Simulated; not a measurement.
# RbMg4P3, PBE: a self-consistent calculation at fixed positions

Program: an electronic-structure code (development build), plane waves with its own PAW datasets. The cell is a known structure type with other elements put in, then strained and with its atoms displaced. It was generated, and needn't be a real material.

## Input

Lengths are in Å, energies in eV and positions fractional. Keys for the starting density, mixing and convergence are left out.

```yaml
crystal:
  lattice:
    - [4.034123, 0.004665, -0.001439]
    - [0.004665, 4.011009, 0.000625]
    - [-0.00357, 0.001551, 10.079522]
  atoms:
    - { symbol: Rb, position: [0.003898, 0.983174, 0.496728] }
    - { symbol: Mg, position: [0.992271, 0.513104, 0.161554] }
    - { symbol: Mg, position: [0.503442, 0.002604, 0.159332] }
    - { symbol: Mg, position: [0.01012, 0.50781, 0.838601] }
    - { symbol: Mg, position: [0.500968, 0.00102, 0.841094] }
    - { symbol: P, position: [0.495554, 0.497048, 0.287143] }
    - { symbol: P, position: [0.495684, 0.503522, 0.712512] }
    - { symbol: P, position: [0.994558, 0.00023, 0.00625] }
kpoints:
  mp_grid: { grid: [5, 5, 2], shift: [0.0, 0.0, 0.5] }
magnetization:
  spin_polarized: false
scf:
  occupations: { method: fermi_dirac }
  lower_state_search: "off"
hamiltonian:
  pseudopotentials: { kind: paw }
  xc: pbe
basis:
  ecutwfc: 420
```

## Result

- Free energy: -13233.5855 eV per cell, -1654.1982 eV per atom (its zero depends on the PAW datasets)
- Energy extrapolated to zero smearing: -13233.5854 eV per cell
- Valence electrons: 64
- k-points at the start of the run: 25
- Spin: not polarised

Electrons near each atom are the smooth valence density's integral over a sphere (radii in Å: Rb 1.40, Mg 1.40, P 1.39). The spheres may overlap, only waves up to 11 Å⁻¹ are summed, and the values aren't ionic charges.

| Atom | Electrons |
|---|---|
| Rb 1 | 7.46 |
| Mg 2 | 9.40 |
| Mg 3 | 9.40 |
| Mg 4 | 9.34 |
| Mg 5 | 9.34 |
| P 6 | 4.73 |
| P 7 | 4.72 |
| P 8 | 4.81 |

Long-wave Fourier components of the smooth valence density, as its integral over the cell times exp(-iG·r), in electrons:

| h k l | d, Å | Re | Im |
|---|---|---|---|
| 0 0 1 | 10.079 | 14.6 | -0.39 |
| 0 0 2 | 5.040 | -11.2 | -0.01 |
| 1 0 0 | 4.034 | 2.37 | -0.10 |
| 0 1 0 | 4.011 | 2.40 | 1.48 |
| 1 0 -1 | 3.746 | -2.36 | 0.53 |
| 1 0 1 | 3.744 | -0.66 | 0.11 |
| 0 1 1 | 3.727 | -1.02 | -0.34 |
| 0 1 -1 | 3.726 | -1.12 | 0.12 |
| 0 0 3 | 3.360 | -29.1 | -0.49 |
| 1 0 -2 | 3.151 | 9.12 | 0.04 |
| 1 0 2 | 3.148 | 10.8 | 0.04 |
| 0 1 2 | 3.139 | 10.8 | 0.12 |
| 0 1 -2 | 3.138 | 10.5 | 0.09 |
| 1 1 0 | 2.848 | -18.9 | 1.83 |

This state isn't known to be the ground state.
